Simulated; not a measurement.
# Au3In3La3, PBE: a self-consistent calculation at fixed positions

Program: an electronic-structure code (development build), plane waves with its own PAW datasets. The cell is strained, with displaced atoms. It was generated, and needn't be a real material.

## Input

Lengths are in Å, energies in eV and positions fractional. Keys for the starting density, mixing and convergence are left out.

```yaml
crystal:
  lattice:
    - [7.974772, -0.000836, -0.00288]
    - [-3.98811, 6.893099, 0.002785]
    - [-0.001608, 0.000867, 4.447487]
  atoms:
    - { symbol: Au, position: [0.009397, 0.054791, 0.48474] }
    - { symbol: In, position: [0.214839, 0.011796, 0.127849] }
    - { symbol: In, position: [0.736616, 0.716128, 0.889804] }
    - { symbol: In, position: [0.027224, 0.299653, 0.066993] }
    - { symbol: Au, position: [0.33563, 0.69223, 0.989507] }
    - { symbol: Au, position: [0.681916, 0.321628, 0.020952] }
    - { symbol: La, position: [0.662881, 0.049536, 0.482616] }
    - { symbol: La, position: [0.43839, 0.383089, 0.542979] }
    - { symbol: La, position: [0.008951, 0.615851, 0.464649] }
kpoints:
  mp_grid: { grid: [3, 3, 4], shift: [0.0, 0.0, 0.5] }
magnetization:
  spin_polarized: false
scf:
  occupations: { method: fermi_dirac }
  lower_state_search: "off"
hamiltonian:
  pseudopotentials: { kind: paw }
  xc: pbe
basis:
  ecutwfc: 420
```

## Result

- Free energy: -74995.5707 eV per cell, -8332.8412 eV per atom (its zero depends on the PAW datasets)
- Energy extrapolated to zero smearing: -74995.4548 eV per cell
- Valence electrons: 129
- k-points at the start of the run: 18
- Spin: not polarised

Electrons near each atom are the smooth valence density's integral over a sphere (radii in Å: Au 1.40, In 1.40, La 1.40). The spheres may overlap, only waves up to 11 Å⁻¹ are summed, and the values aren't ionic charges.

| Atom | Electrons |
|---|---|
| Au 1 | 18.08 |
| In 2 | 11.61 |
| In 3 | 11.48 |
| In 4 | 11.58 |
| Au 5 | 17.77 |
| Au 6 | 17.93 |
| La 7 | 8.26 |
| La 8 | 8.23 |
| La 9 | 8.21 |

Long-wave Fourier components of the smooth valence density, as its integral over the cell times exp(-iG·r), in electrons:

| h k l | d, Å | Re | Im |
|---|---|---|---|
| 1 -1 0 | 6.904 | 2.70 | 1.27 |
| 1 0 0 | 6.902 | 10.2 | 1.85 |
| 0 1 0 | 6.893 | 3.40 | -8.49 |
| 0 0 1 | 4.447 | 19.2 | -7.69 |
| 2 -1 0 | 3.987 | 22.8 | 5.95 |
| 1 -2 0 | 3.982 | 23.8 | 1.09 |
| 1 1 0 | 3.981 | 26.8 | -13.4 |
| 1 -1 -1 | 3.740 | -16.3 | -7.23 |
| 1 0 -1 | 3.739 | -6.03 | 7.21 |
| 1 0 1 | 3.738 | -24.6 | -10.4 |
| 0 1 1 | 3.738 | -29.8 | -2.67 |
| 1 -1 1 | 3.737 | -23.1 | 5.70 |
| 0 1 -1 | 3.736 | -7.91 | 13.4 |
| 2 -2 0 | 3.452 | 4.19 | -5.26 |

This state isn't known to be the ground state.
